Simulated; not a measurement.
# O6Pb2TeCu, PBE +U: a self-consistent calculation at fixed positions

Program: an electronic-structure code (development build), plane waves with its own PAW datasets. The cell is a known structure type with other elements put in, at an estimated volume. It was generated, and needn't be a real material.

## Input

Lengths are in Å, energies in eV and positions fractional. Keys for the starting density, mixing and convergence are left out.

```yaml
crystal:
  lattice:
    - [0.0, 3.98397796, 3.98397796]
    - [3.98397796, 0.0, 3.98397796]
    - [3.98397796, 3.98397796, 0.0]
  atoms:
    - { symbol: O, position: [0.7392, 0.2608, 0.2608] }
    - { symbol: O, position: [0.2608, 0.7392, 0.2608] }
    - { symbol: O, position: [0.2608, 0.7392, 0.7392] }
    - { symbol: O, position: [0.7392, 0.2608, 0.7392] }
    - { symbol: O, position: [0.2608, 0.2608, 0.7392] }
    - { symbol: O, position: [0.7392, 0.7392, 0.2608] }
    - { symbol: Pb, position: [0.25, 0.25, 0.25] }
    - { symbol: Pb, position: [0.75, 0.75, 0.75] }
    - { symbol: Te, position: [0.5, 0.5, 0.5] }
    - { symbol: Cu, position: [0.0, 0.0, 0.0], spin: 1.0 }
kpoints:
  mp_grid: { grid: [4, 4, 4], shift: [0.0, 0.0, 0.0] }
magnetization:
  spin_polarized: true
scf:
  occupations: { method: fermi_dirac }
hamiltonian:
  pseudopotentials: { kind: paw }
  xc: pbe
  hubbard:
    projectors: all-electron-ortho-atomic
    sites:
      - { species: Cu, l: d, u_eff: 4.42 }
      - { species: O, l: p, u_eff: 0.0 }
    v: [{ species: [Cu, O], l: [d, p], v: 1.23, r_cut: 2.494 }]
basis:
  ecutwfc: 420
```

## Result

- Free energy: -40815.5147 eV per cell, -4081.5515 eV per atom (its zero depends on the PAW datasets)
- Energy extrapolated to zero smearing: -40815.5087 eV per cell
- Valence electrons: 99
- k-points at the start of the run: 36 (the crystal's symmetry wasn't imposed)
- Spin: collinear
- Total spin moment of the cell: about 1.0 μB

Electrons near each atom are the smooth valence density's integral over a sphere (radii in Å: O 0.95, Pb 1.40, Te 1.40, Cu 1.40). The spheres may overlap, only waves up to 11 Å⁻¹ are summed, and the values aren't ionic charges. The spin moments are the program's own, from other spheres that don't overlap.

| Atom | Electrons | Spin moment, μB |
|---|---|---|
| O 1 | 5.74 | 0.05 |
| O 2 | 5.74 | 0.04 |
| O 3 | 5.74 | 0.05 |
| O 4 | 5.74 | 0.04 |
| O 5 | 5.74 | 0.05 |
| O 6 | 5.74 | 0.05 |
| Pb 7 | 11.76 | 0.00 |
| Pb 8 | 11.76 | 0.00 |
| Te 9 | 15.58 | 0.01 |
| Cu 10 | 18.56 | 0.68 |

Long-wave Fourier components of the smooth valence density, as its integral over the cell times exp(-iG·r), in electrons:

| h k l | d, Å | Re | Im |
|---|---|---|---|
| 0 1 0 | 4.600 | 2.35 | 0.00 |
| 1 0 0 | 4.600 | 2.35 | 0.00 |
| 0 0 1 | 4.600 | 2.35 | 0.00 |
| 1 1 1 | 4.600 | 2.35 | 0.00 |
| 1 1 0 | 3.984 | 18.7 | 0.00 |
| 0 1 1 | 3.984 | 18.7 | 0.00 |
| 1 0 1 | 3.984 | 18.7 | 0.00 |
| 0 1 -1 | 2.817 | 28.1 | 0.00 |
| 1 0 -1 | 2.817 | 28.1 | 0.00 |
| 1 2 1 | 2.817 | 28.1 | 0.00 |
| 1 -1 0 | 2.817 | 28.1 | 0.00 |
| 2 1 1 | 2.817 | 28.1 | 0.00 |
| 1 1 2 | 2.817 | 28.1 | 0.00 |
| 0 2 1 | 2.402 | 5.95 | 0.00 |

This state isn't known to be the ground state.
